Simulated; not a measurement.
# S2C6, RPBE: a self-consistent calculation at fixed positions

Program: an electronic-structure code (development build), plane waves with its own PAW datasets. The cell is a known structure type with other elements put in, at an estimated volume, with no exact symmetry. It was generated, and needn't be a real material.

## Input

Lengths are in Å, energies in eV and positions fractional. Keys for the starting density, mixing and convergence are left out.

```yaml
crystal:
  lattice:
    - [4.25339615, -0.00896629, -0.00145569]
    - [-0.00896629, 4.25115686, 0.00140298]
    - [-0.00145569, 0.00140298, 4.25200939]
  atoms:
    - { symbol: S, position: [0.996504, 0.979007, 0.01286] }
    - { symbol: S, position: [0.498331, 0.495278, 0.524858] }
    - { symbol: C, position: [0.254107, 0.010165, 0.491438] }
    - { symbol: C, position: [0.4878, 0.756869, 0.995409] }
    - { symbol: C, position: [0.754276, 0.0229, 0.488858] }
    - { symbol: C, position: [0.494101, 0.269243, 0.994323] }
    - { symbol: C, position: [0.994373, 0.493537, 0.734609] }
    - { symbol: C, position: [0.014578, 0.486124, 0.222328] }
kpoints:
  mp_grid: { grid: [4, 4, 4], shift: [0.5, 0.5, 0.0] }
magnetization:
  spin_polarized: false
scf:
  occupations: { method: fermi_dirac }
  lower_state_search: "off"
hamiltonian:
  pseudopotentials: { kind: paw }
  xc: rpbe
basis:
  ecutwfc: 420
```

## Result

- Free energy: -3293.9521 eV per cell, -411.7440 eV per atom (its zero depends on the PAW datasets)
- Energy extrapolated to zero smearing: -3293.8935 eV per cell
- Valence electrons: 36
- k-points at the start of the run: 32
- Spin: not polarised

Electrons near each atom are the smooth valence density's integral over a sphere (radii in Å: S 1.32, C 1.06). The spheres may overlap, only waves up to 11 Å⁻¹ are summed, and the values aren't ionic charges.

| Atom | Electrons |
|---|---|
| S 1 | 5.25 |
| S 2 | 5.27 |
| C 3 | 3.23 |
| C 4 | 3.24 |
| C 5 | 3.23 |
| C 6 | 3.24 |
| C 7 | 3.24 |
| C 8 | 3.23 |

Long-wave Fourier components of the smooth valence density, as its integral over the cell times exp(-iG·r), in electrons:

| h k l | d, Å | Re | Im |
|---|---|---|---|
| 1 0 0 | 4.253 | 0.00 | -0.44 |
| 0 0 1 | 4.252 | 0.25 | 0.14 |
| 0 1 0 | 4.251 | -0.27 | -0.56 |
| 1 -1 0 | 3.013 | 0.50 | 0.08 |
| 1 0 -1 | 3.008 | 0.91 | 0.48 |
| 0 1 1 | 3.007 | 0.16 | -0.05 |
| 1 0 1 | 3.006 | 0.48 | -0.89 |
| 0 1 -1 | 3.005 | 0.31 | 1.70 |
| 1 1 0 | 3.001 | 0.95 | 0.29 |
| 1 -1 -1 | 2.460 | -0.23 | -0.17 |
| 1 -1 1 | 2.457 | 0.38 | 0.01 |
| 1 1 -1 | 2.452 | -0.22 | 0.10 |
| 1 1 1 | 2.451 | 0.09 | 0.30 |
| 2 0 0 | 2.127 | 4.48 | 0.34 |

This state isn't known to be the ground state.
